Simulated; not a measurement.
# Si2ErPd2, PBE +U: a self-consistent calculation at fixed positions

Program: an electronic-structure code (development build), plane waves with its own PAW datasets. The cell is strained, with displaced atoms. It was generated, and needn't be a real material.

## Input

Lengths are in Å, energies in eV and positions fractional. Keys for the starting density, mixing and convergence are left out.

```yaml
crystal:
  lattice:
    - [-0.048115, 4.121117, -0.087305]
    - [4.360579, -0.048115, 0.079877]
    - [2.059573, 2.142148, -4.856262]
  atoms:
    - { symbol: Si, position: [0.409908, 0.402864, 0.21917] }
    - { symbol: Si, position: [0.609551, 0.592566, 0.760799] }
    - { symbol: Er, position: [0.993575, 0.029206, 0.977916], spin: 3.0 }
    - { symbol: Pd, position: [0.702838, 0.238016, 0.509536], spin: -1.0 }
    - { symbol: Pd, position: [0.250586, 0.765425, 0.476323], spin: 1.0 }
kpoints:
  mp_grid: { grid: [5, 5, 4], shift: [0.0, 0.0, 0.0] }
magnetization:
  spin_polarized: true
scf:
  occupations: { method: tetrahedron }
hamiltonian:
  pseudopotentials: { kind: paw }
  xc: pbe
  hubbard:
    projectors: atomic
    sites:
      - { species: Er, l: f, u_eff: 2.45 }
      - { species: Pd, l: d, u_eff: 3.01 }
basis:
  ecutwfc: 420
```

## Result

- Free energy: -27307.2304 eV per cell, -5461.4461 eV per atom (its zero depends on the PAW datasets)
- Valence electrons: 66
- k-points at the start of the run: 51
- Spin: collinear
- Total spin moment of the cell: about 2.6 μB

Electrons near each atom are the smooth valence density's integral over a sphere (radii in Å: Si 1.40, Er 1.40, Pd 1.40). The spheres may overlap, only waves up to 11 Å⁻¹ are summed, and the values aren't ionic charges. The spin moments are the program's own, from other spheres that don't overlap.

| Atom | Electrons | Spin moment, μB |
|---|---|---|
| Si 1 | 3.68 | -0.01 |
| Si 2 | 3.70 | -0.01 |
| Er 3 | 19.84 | 2.68 |
| Pd 4 | 17.57 | -0.01 |
| Pd 5 | 17.53 | -0.01 |

Long-wave Fourier components of the smooth valence density, as the integral over the cell of the density times exp(-iG·r), in electrons:

| h k l | d, Å | Re | Im |
|---|---|---|---|
| 0 0 1 | 4.847 | -11.3 | 1.23 |
| 0 1 0 | 4.031 | 15.7 | -3.18 |
| 0 1 1 | 3.920 | 14.7 | -0.94 |
| 1 0 1 | 3.849 | 15.0 | 3.19 |
| 1 0 0 | 3.733 | 9.43 | 0.24 |
| 1 -1 0 | 3.025 | -6.87 | -0.66 |
| 1 1 1 | 2.961 | -6.28 | -4.16 |
| 0 1 -1 | 2.643 | 9.07 | -3.99 |
| 1 -1 1 | 2.635 | 32.9 | 8.86 |
| 1 0 2 | 2.596 | 14.2 | 4.38 |
| 0 1 2 | 2.550 | 10.9 | 1.10 |
| 1 1 2 | 2.533 | 32.0 | 6.16 |
| 1 1 0 | 2.521 | 32.1 | 0.80 |
| 1 -1 -1 | 2.503 | 32.1 | 3.26 |

This state isn't known to be the ground state. An open f shell has many self-consistent states, and a run often ends in a higher one.
